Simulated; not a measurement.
# SrAs, a composed functional: a self-consistent calculation at fixed positions

Program: an electronic-structure code (development build), plane waves with its own PAW datasets. The cell is a known structure type with other elements put in, at an estimated volume. It was generated, and needn't be a real material.

## Input

Lengths are in Å, energies in eV and positions fractional. Keys for the starting density, mixing and convergence are left out.

```yaml
crystal:
  lattice:
    - [0.0, 3.012008, 3.012008]
    - [3.012008, 0.0, 3.012008]
    - [3.012008, 3.012008, 0.0]
  atoms:
    - { symbol: Sr, position: [0.0, 0.0, 0.0] }
    - { symbol: As, position: [0.5, 0.5, 0.5] }
kpoints:
  mp_grid: { grid: [5, 5, 5], shift: [0.0, 0.0, 0.0] }
magnetization:
  spin_polarized: false
scf:
  occupations: { method: cold, width: 0.2138 }
  lower_state_search: "off"
hamiltonian:
  pseudopotentials: { kind: paw }
  xc:
    exchange: { pbe: { weight: 1.0, kappa: 0.909, mu: 0.1851 } }
    correlation: pbe
basis:
  ecutwfc: 420
```

## Result

- Free energy: -8365.9338 eV per cell, -4182.9669 eV per atom (its zero depends on the PAW datasets)
- Energy extrapolated to zero smearing: -8365.9374 eV per cell
- Valence electrons: 25
- k-points at the start of the run: 10
- Spin: not polarised

Electrons near each atom are the smooth valence density's integral over a sphere (radii in Å: Sr 1.40, As 1.40). The spheres may overlap, only waves up to 11 Å⁻¹ are summed, and the values aren't ionic charges.

| Atom | Electrons |
|---|---|
| Sr 1 | 8.15 |
| As 2 | 14.04 |

Long-wave Fourier components of the smooth valence density, as the integral over the cell of the density times exp(-iG·r), in electrons:

| h k l | d, Å | Re | Im |
|---|---|---|---|
| 0 0 1 | 3.478 | -5.59 | 0.00 |
| 0 1 0 | 3.478 | -5.59 | 0.00 |
| 1 0 0 | 3.478 | -5.59 | 0.00 |
| 1 1 1 | 3.478 | -5.59 | 0.00 |
| 0 1 1 | 3.012 | 14.7 | 0.00 |
| 1 0 1 | 3.012 | 14.7 | 0.00 |
| 1 1 0 | 3.012 | 14.7 | 0.00 |
| 0 1 -1 | 2.130 | 10.2 | 0.00 |
| 1 0 -1 | 2.130 | 10.2 | 0.00 |
| 1 1 2 | 2.130 | 10.2 | 0.00 |
| 1 -1 0 | 2.130 | 10.2 | 0.00 |
| 1 2 1 | 2.130 | 10.2 | 0.00 |
| 2 1 1 | 2.130 | 10.2 | 0.00 |
| 0 1 2 | 1.816 | -4.62 | 0.00 |

This state isn't known to be the ground state.
